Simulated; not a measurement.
# Ni2Sb2Dy2As, PBE: a self-consistent calculation at fixed positions

Program: an electronic-structure code (development build), plane waves with its own PAW datasets. The cell is a crystal's, with a point defect. It was generated, and needn't be a real material.

## Input

Lengths are in Å, energies in eV and positions fractional. Keys for the starting density, mixing and convergence are left out.

```yaml
crystal:
  lattice:
    - [-3.286211, 0.001001, 3.267512]
    - [3.321976, -0.035987, 3.303278]
    - [-0.036988, 6.5368, -0.034986]
  atoms:
    - { symbol: Ni, position: [0.980399, 0.475663, 0.232918] }
    - { symbol: Ni, position: [0.499188, 0.032273, 0.750764] }
    - { symbol: Sb, position: [0.023996, 0.031299, 0.997931] }
    - { symbol: Sb, position: [0.530271, 0.497708, 0.482809] }
    - { symbol: Dy, position: [0.977426, 0.980264, 0.486995] }
    - { symbol: Dy, position: [0.520917, 0.49778, 0.000967] }
    - { symbol: As, position: [0.540422, 0.04204, 0.240887] }
kpoints:
  mp_grid: { grid: [4, 4, 3], shift: [0.5, 0.0, 0.0] }
magnetization:
  spin_polarized: false
scf:
  occupations: { method: fermi_dirac }
  lower_state_search: "off"
hamiltonian:
  pseudopotentials: { kind: paw }
  xc: pbe
basis:
  ecutwfc: 420
```

## Result

- Free energy: -50710.6665 eV per cell, -7244.3809 eV per atom (its zero depends on the PAW datasets)
- Energy extrapolated to zero smearing: -50709.9309 eV per cell
- Valence electrons: 121
- k-points at the start of the run: 24
- Spin: not polarised

Electrons near each atom are the smooth valence density's integral over a sphere (radii in Å: Ni 1.38, Sb 1.40, Dy 1.40, As 1.40). The spheres may overlap, only waves up to 11 Å⁻¹ are summed, and the values aren't ionic charges.

| Atom | Electrons |
|---|---|
| Ni 1 | 17.70 |
| Ni 2 | 17.54 |
| Sb 3 | 13.22 |
| Sb 4 | 13.21 |
| Dy 5 | 18.07 |
| Dy 6 | 18.12 |
| As 7 | 14.34 |

Long-wave Fourier components of the smooth valence density, as its integral over the cell times exp(-iG·r), in electrons:

| h k l | d, Å | Re | Im |
|---|---|---|---|
| 0 0 1 | 6.536 | 2.81 | -16.3 |
| 0 1 0 | 4.684 | 11.6 | -9.62 |
| 1 0 0 | 4.634 | -12.1 | 9.87 |
| 0 1 -1 | 3.836 | -7.25 | -23.1 |
| 1 0 1 | 3.781 | -2.21 | -22.0 |
| 0 1 1 | 3.780 | -11.3 | 14.2 |
| 1 0 -1 | 3.780 | -12.7 | 15.2 |
| 1 -1 0 | 3.304 | 6.95 | -5.84 |
| 1 1 0 | 3.285 | 7.84 | 1.32 |
| 0 0 2 | 3.268 | 6.83 | 0.20 |
| 1 -1 1 | 2.962 | 0.95 | 8.27 |
| 1 1 -1 | 2.948 | -0.62 | -12.7 |
| 1 -1 -1 | 2.935 | -4.85 | -8.12 |
| 1 1 1 | 2.923 | -3.16 | 0.09 |

This state isn't known to be the ground state.
